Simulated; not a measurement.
# VGa7P8, r2SCAN: a self-consistent calculation at fixed positions

Program: an electronic-structure code (development build), plane waves with its own PAW datasets. The cell is a crystal's, with a point defect. It was generated, and needn't be a real material.

## Input

Lengths are in Å, energies in eV and positions fractional. Keys for the starting density, mixing and convergence are left out.

```yaml
crystal:
  lattice:
    - [0.0, 5.42964214, 5.42964214]
    - [5.42964214, 0.0, 5.42964214]
    - [5.42964214, 5.42964214, 0.0]
  atoms:
    - { symbol: V, position: [0.0, 0.0, 0.0], spin: 3.0 }
    - { symbol: Ga, position: [0.0, 0.0, 0.5] }
    - { symbol: Ga, position: [0.0, 0.5, 0.0] }
    - { symbol: Ga, position: [0.0, 0.5, 0.5] }
    - { symbol: Ga, position: [0.5, 0.0, 0.0] }
    - { symbol: Ga, position: [0.5, 0.0, 0.5] }
    - { symbol: Ga, position: [0.5, 0.5, 0.0] }
    - { symbol: Ga, position: [0.5, 0.5, 0.5] }
    - { symbol: P, position: [0.125, 0.125, 0.125] }
    - { symbol: P, position: [0.125, 0.125, 0.625] }
    - { symbol: P, position: [0.125, 0.625, 0.125] }
    - { symbol: P, position: [0.125, 0.625, 0.625] }
    - { symbol: P, position: [0.625, 0.125, 0.125] }
    - { symbol: P, position: [0.625, 0.125, 0.625] }
    - { symbol: P, position: [0.625, 0.625, 0.125] }
    - { symbol: P, position: [0.625, 0.625, 0.625] }
kpoints:
  mp_grid: { grid: [3, 3, 3], shift: [0.0, 0.0, 0.0] }
magnetization:
  spin_polarized: true
scf:
  occupations: { method: gaussian, width: 0.0368 }
hamiltonian:
  pseudopotentials: { kind: paw }
  xc: r2scan
basis:
  ecutwfc: 500
total_charge: -1
```

## Result

- Free energy: -35521.4815 eV per cell, -2220.0926 eV per atom (its zero depends on the PAW datasets)
- Energy extrapolated to zero smearing: -35521.4811 eV per cell
- Valence electrons: 145
- k-points at the start of the run: 4
- Spin: collinear
- Total spin moment of the cell: about 3.0 μB

Electrons near each atom are the smooth valence density's integral over a sphere (radii in Å: V 1.40, Ga 1.40, P 1.39). The spheres may overlap, only waves up to 11 Å⁻¹ are summed, and the values aren't ionic charges. The spin moments are the program's own, from other spheres that don't overlap.

| Atom | Electrons | Spin moment, μB |
|---|---|---|
| V 1 | 12.37 | 1.97 |
| Ga 2 | 12.36 | 0.02 |
| Ga 3 | 12.36 | 0.02 |
| Ga 4 | 12.36 | 0.02 |
| Ga 5 | 12.36 | 0.02 |
| Ga 6 | 12.36 | 0.02 |
| Ga 7 | 12.36 | 0.02 |
| Ga 8 | 12.31 | 0.00 |
| P 9 | 4.79 | -0.03 |
| P 10 | 4.79 | -0.03 |
| P 11 | 4.79 | -0.03 |
| P 12 | 4.75 | 0.00 |
| P 13 | 4.79 | -0.03 |
| P 14 | 4.75 | 0.00 |
| P 15 | 4.75 | 0.00 |
| P 16 | 4.75 | 0.00 |

Long-wave Fourier components of the smooth valence density, as its integral over the cell times exp(-iG·r), in electrons:

| h k l | d, Å | Re | Im |
|---|---|---|---|
| 0 0 1 | 6.270 | -0.07 | -0.08 |
| 0 1 0 | 6.270 | -0.07 | -0.08 |
| 1 0 0 | 6.270 | -0.07 | -0.08 |
| 1 1 1 | 6.270 | -0.07 | 0.08 |
| 0 1 1 | 5.430 | -0.23 | 0.00 |
| 1 0 1 | 5.430 | -0.23 | 0.00 |
| 1 1 0 | 5.430 | -0.23 | 0.00 |
| 0 1 -1 | 3.839 | -0.42 | 0.00 |
| 1 0 -1 | 3.839 | -0.42 | 0.00 |
| 1 1 2 | 3.839 | -0.42 | 0.00 |
| 1 -1 0 | 3.839 | -0.42 | 0.00 |
| 1 2 1 | 3.839 | -0.42 | 0.00 |
| 2 1 1 | 3.839 | -0.42 | 0.00 |
| 0 1 2 | 3.274 | -0.62 | 0.02 |

This state isn't known to be the ground state.
